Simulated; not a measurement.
# InNSc3, PBE: a self-consistent calculation at fixed positions

Program: an electronic-structure code (development build), plane waves with its own PAW datasets. The cell is strained, with displaced atoms. It was generated, and needn't be a real material.

## Input

Lengths are in Å, energies in eV and positions fractional. Keys for the starting density, mixing and convergence are left out.

```yaml
crystal:
  lattice:
    - [4.339463, 0.099729, 0.039376]
    - [0.099729, 4.389545, -0.008038]
    - [0.039376, -0.008038, 4.440845]
  atoms:
    - { symbol: In, position: [0.015187, 0.029651, 0.994628] }
    - { symbol: "N", position: [0.523777, 0.518537, 0.486891] }
    - { symbol: Sc, position: [0.473253, 0.490584, 0.023665] }
    - { symbol: Sc, position: [0.975093, 0.499571, 0.495108] }
    - { symbol: Sc, position: [0.535616, 0.001179, 0.508564] }
kpoints:
  mp_grid: { grid: [4, 4, 4], shift: [0.5, 0.0, 0.0] }
magnetization:
  spin_polarized: false
scf:
  occupations: { method: fermi_dirac }
  lower_state_search: "off"
hamiltonian:
  pseudopotentials: { kind: paw }
  xc: pbe
basis:
  ecutwfc: 420
```

## Result

- Free energy: -12394.1050 eV per cell, -2478.8210 eV per atom (its zero depends on the PAW datasets)
- Energy extrapolated to zero smearing: -12394.0645 eV per cell
- Valence electrons: 51
- k-points at the start of the run: 32
- Spin: not polarised

Electrons near each atom are the smooth valence density's integral over a sphere (radii in Å: In 1.40, N 1.02, Sc 1.40). The spheres may overlap, only waves up to 11 Å⁻¹ are summed, and the values aren't ionic charges.

| Atom | Electrons |
|---|---|
| In 1 | 11.73 |
| N 2 | 5.02 |
| Sc 3 | 9.81 |
| Sc 4 | 9.97 |
| Sc 5 | 9.82 |

Long-wave Fourier components of the smooth valence density, as its integral over the cell times exp(-iG·r), in electrons:

| h k l | d, Å | Re | Im |
|---|---|---|---|
| 0 0 1 | 4.440 | -2.62 | -1.06 |
| 0 1 0 | 4.386 | -2.66 | -1.93 |
| 1 0 0 | 4.336 | -2.30 | 1.42 |
| 1 1 0 | 3.156 | 4.56 | -1.24 |
| 1 0 1 | 3.131 | 4.73 | -3.87 |
| 0 1 -1 | 3.127 | 4.80 | -4.30 |
| 0 1 1 | 3.114 | 4.84 | -0.10 |
| 1 0 -1 | 3.074 | 4.93 | -5.77 |
| 1 -1 0 | 3.015 | 4.86 | 1.63 |
| 1 1 1 | 2.585 | 19.5 | -1.10 |
| 1 1 -1 | 2.561 | 19.2 | 0.82 |
| 1 -1 1 | 2.513 | 19.1 | -0.03 |
| 1 -1 -1 | 2.477 | 18.8 | 1.85 |
| 0 0 2 | 2.220 | 21.7 | -0.78 |

This state isn't known to be the ground state.
